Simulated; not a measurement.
# Cd3N6Br6, PBE: a self-consistent calculation at fixed positions

Program: an electronic-structure code (development build), plane waves with its own PAW datasets. The cell is a slab in vacuum. It was generated, and needn't be a real material.

## Input

Lengths are in Å, energies in eV and positions fractional. Keys for the starting density, mixing and convergence are left out.

```yaml
crystal:
  lattice:
    - [5.887159, 0.0, 0.0]
    - [0.064355, -4.254224, 0.0]
    - [0.0, 0.0, 26.369614]
  atoms:
    - { symbol: Cd, position: [0.972944, 0.958574, 0.210505] }
    - { symbol: Cd, position: [0.965449, 0.966399, 0.440697] }
    - { symbol: Cd, position: [0.964293, 0.969398, 0.675251] }
    - { symbol: "N", position: [0.75021, 0.967302, 0.029246] }
    - { symbol: "N", position: [0.748344, 0.980649, 0.272331] }
    - { symbol: "N", position: [0.757257, 0.908626, 0.501935] }
    - { symbol: "N", position: [0.225596, 0.95951, 0.142061] }
    - { symbol: "N", position: [0.256366, 0.995866, 0.381692] }
    - { symbol: "N", position: [0.2479, 0.98589, 0.612848] }
    - { symbol: Br, position: [0.248323, 0.458427, 0.028662] }
    - { symbol: Br, position: [0.223174, 0.464826, 0.265016] }
    - { symbol: Br, position: [0.220514, 0.482704, 0.497001] }
    - { symbol: Br, position: [0.750281, 0.417017, 0.157074] }
    - { symbol: Br, position: [0.766993, 0.481787, 0.389139] }
    - { symbol: Br, position: [0.756757, 0.475423, 0.619136] }
kpoints:
  mp_grid: { grid: [3, 4, 1], shift: [0.5, 0.0, 0.0] }
magnetization:
  spin_polarized: false
scf:
  occupations: { method: fermi_dirac }
  lower_state_search: "off"
hamiltonian:
  pseudopotentials: { kind: paw }
  xc: pbe
basis:
  ecutwfc: 420
```

## Result

- Free energy: -43729.5492 eV per cell, -2915.3033 eV per atom (its zero depends on the PAW datasets)
- Energy extrapolated to zero smearing: -43728.7773 eV per cell
- Valence electrons: 132
- k-points at the start of the run: 7
- Spin: not polarised

Electrons near each atom are the smooth valence density's integral over a sphere (radii in Å: Cd 1.40, N 1.02, Br 1.40). The spheres may overlap, only waves up to 11 Å⁻¹ are summed, and the values aren't ionic charges.

| Atom | Electrons |
|---|---|
| Cd 1 | 18.68 |
| Cd 2 | 18.75 |
| Cd 3 | 18.51 |
| N 4 | 3.96 |
| N 5 | 4.19 |
| N 6 | 4.22 |
| N 7 | 4.09 |
| N 8 | 4.11 |
| N 9 | 4.12 |
| Br 10 | 5.69 |
| Br 11 | 5.84 |
| Br 12 | 5.82 |
| Br 13 | 5.87 |
| Br 14 | 5.89 |
| Br 15 | 5.89 |

Long-wave Fourier components of the smooth valence density, as its integral over the cell times exp(-iG·r), in electrons:

| h k l | d, Å | Re | Im |
|---|---|---|---|
| 0 0 1 | 26.370 | -35.0 | -32.4 |
| 0 0 2 | 13.185 | -3.77 | -24.2 |
| 0 0 3 | 8.790 | 1.85 | -4.88 |
| 0 0 4 | 6.592 | 4.73 | 45.6 |
| 1 0 0 | 5.886 | 55.2 | 10.8 |
| 1 0 1 | 5.745 | -20.4 | -15.3 |
| 1 0 -1 | 5.745 | -21.0 | 3.18 |
| 1 0 2 | 5.375 | -9.58 | -14.4 |
| 1 0 -2 | 5.375 | -14.5 | 6.86 |
| 0 0 5 | 5.274 | 16.9 | -41.1 |
| 1 0 3 | 4.891 | -1.87 | -4.83 |
| 1 0 -3 | 4.891 | -4.78 | 4.89 |
| 0 0 6 | 4.395 | 10.7 | -5.15 |
| 1 0 4 | 4.391 | -5.84 | 42.8 |

This state isn't known to be the ground state.
